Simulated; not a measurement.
# Ca2N, PBE: a self-consistent calculation at fixed positions

Program: an electronic-structure code (development build), plane waves with its own PAW datasets. The cell matches entry 2200084 of the Crystallography Open Database, at 1.022 times its volume per atom.

## Input

Lengths are in Å, energies in eV and positions fractional. Keys for the starting density, mixing and convergence are left out.

```yaml
crystal:
  lattice:
    - [1.826687, 3.163915, 0.0]
    - [-1.826687, 3.163915, 0.0]
    - [-1.826687, 1.054635, 6.369812]
  atoms:
    - { symbol: Ca, position: [0.26631, 0.46738, 0.79893] }
    - { symbol: Ca, position: [0.73369, 0.53262, 0.20107] }
    - { symbol: "N", position: [0.0, 0.0, 0.9999] }
kpoints:
  mp_grid: { grid: [6, 6, 3], shift: [0.0, 0.0, 0.0] }
magnetization:
  spin_polarized: false
scf:
  occupations: { method: fermi_dirac }
  lower_state_search: "off"
hamiltonian:
  pseudopotentials: { kind: paw }
  xc: pbe
basis:
  ecutwfc: 420
```

## Result

- Free energy: -4019.9705 eV per cell, -1339.9902 eV per atom (its zero depends on the PAW datasets)
- Energy extrapolated to zero smearing: -4019.9585 eV per cell
- Valence electrons: 25
- k-points at the start of the run: 34
- Spin: not polarised

Electrons near each atom are the smooth valence density's integral over a sphere (radii in Å: Ca 1.40, N 1.02). The spheres may overlap, only waves up to 11 Å⁻¹ are summed, and the values aren't ionic charges.

| Atom | Electrons |
|---|---|
| Ca 1 | 8.54 |
| Ca 2 | 8.54 |
| N 3 | 4.71 |

Long-wave Fourier components of the smooth valence density, as its integral over the cell times exp(-iG·r), in electrons:

| h k l | d, Å | Re | Im |
|---|---|---|---|
| 0 0 1 | 6.370 | 9.98 | 0.00 |
| 0 0 2 | 3.185 | -5.77 | 0.00 |
| 1 0 0 | 3.121 | 2.54 | 0.00 |
| 1 1 0 | 3.121 | 2.54 | 0.00 |
| 0 1 1 | 3.121 | 2.54 | 0.00 |
| 0 1 0 | 3.003 | -7.51 | 0.00 |
| 1 0 -1 | 3.003 | -7.51 | 0.00 |
| 1 1 1 | 3.003 | -7.51 | 0.00 |
| 1 0 1 | 2.638 | 12.4 | 0.00 |
| 1 1 -1 | 2.638 | 12.4 | 0.00 |
| 0 1 2 | 2.638 | 12.4 | 0.00 |
| 0 1 -1 | 2.437 | -1.83 | 0.00 |
| 1 0 -2 | 2.437 | -1.83 | 0.00 |
| 1 1 2 | 2.437 | -1.83 | 0.00 |

This state isn't known to be the ground state.
